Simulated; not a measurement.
# O2S2Pr2Cu2, r2SCAN: a self-consistent calculation at fixed positions

Program: an electronic-structure code (development build), plane waves with its own PAW datasets. The cell is disordered. It was generated, and needn't be a real material.

## Input

Lengths are in Å, energies in eV and positions fractional. Keys for the starting density, mixing and convergence are left out.

```yaml
crystal:
  lattice:
    - [4.522265, -0.672283, -1.506943]
    - [-1.199866, 5.342213, -0.430662]
    - [-0.220952, -0.507498, 5.834989]
  atoms:
    - { symbol: O, position: [0.778261, 0.946133, 0.100419] }
    - { symbol: O, position: [0.153715, 0.430401, 0.673587] }
    - { symbol: S, position: [0.874933, 0.811952, 0.822027] }
    - { symbol: S, position: [0.147064, 0.287494, 0.279333] }
    - { symbol: Pr, position: [0.061934, 0.754755, 0.424981] }
    - { symbol: Pr, position: [0.465681, 0.230806, 0.971468] }
    - { symbol: Cu, position: [0.738027, 0.083892, 0.56887] }
    - { symbol: Cu, position: [0.299956, 0.694699, 0.032] }
kpoints:
  mp_grid: { grid: [4, 4, 4], shift: [0.0, 0.5, 0.5] }
magnetization:
  spin_polarized: false
scf:
  occupations: { method: fermi_dirac }
  lower_state_search: standard
hamiltonian:
  pseudopotentials: { kind: paw }
  xc: r2scan
basis:
  ecutwfc: 500
```

## Result

- Free energy: -30106.4545 eV per cell, -3763.3068 eV per atom (its zero depends on the PAW datasets)
- Energy extrapolated to zero smearing: -30106.1448 eV per cell
- Valence electrons: 88
- k-points at the start of the run: 32
- Spin: not polarised

Electrons near each atom are the smooth valence density's integral over a sphere (radii in Å: O 0.95, S 1.32, Pr 1.40, Cu 1.40). The spheres may overlap, only waves up to 11 Å⁻¹ are summed, and the values aren't ionic charges.

| Atom | Electrons |
|---|---|
| O 1 | 5.67 |
| O 2 | 5.60 |
| S 3 | 5.52 |
| S 4 | 5.42 |
| Pr 5 | 10.48 |
| Pr 6 | 10.49 |
| Cu 7 | 18.53 |
| Cu 8 | 18.66 |

Long-wave Fourier components of the smooth valence density, as its integral over the cell times exp(-iG·r), in electrons:

| h k l | d, Å | Re | Im |
|---|---|---|---|
| 0 0 1 | 5.284 | 5.05 | 2.46 |
| 0 1 0 | 4.984 | 11.1 | 6.82 |
| 0 1 -1 | 4.304 | -18.3 | 9.59 |
| 1 0 -1 | 4.217 | -8.16 | -19.4 |
| 1 0 0 | 4.166 | 2.19 | -3.80 |
| 1 -1 0 | 4.090 | -16.5 | 19.1 |
| 1 -1 -1 | 3.525 | 5.24 | -1.74 |
| 0 1 1 | 3.192 | -2.86 | 14.9 |
| 1 -1 1 | 3.006 | -1.97 | -4.21 |
| 1 1 -1 | 2.982 | 12.6 | -4.06 |
| 1 0 -2 | 2.812 | -18.0 | -5.16 |
| 1 0 1 | 2.767 | -19.0 | -19.9 |
| 1 1 0 | 2.712 | 13.0 | 29.1 |
| 0 1 -2 | 2.679 | 10.7 | 14.9 |

This state isn't known to be the ground state.
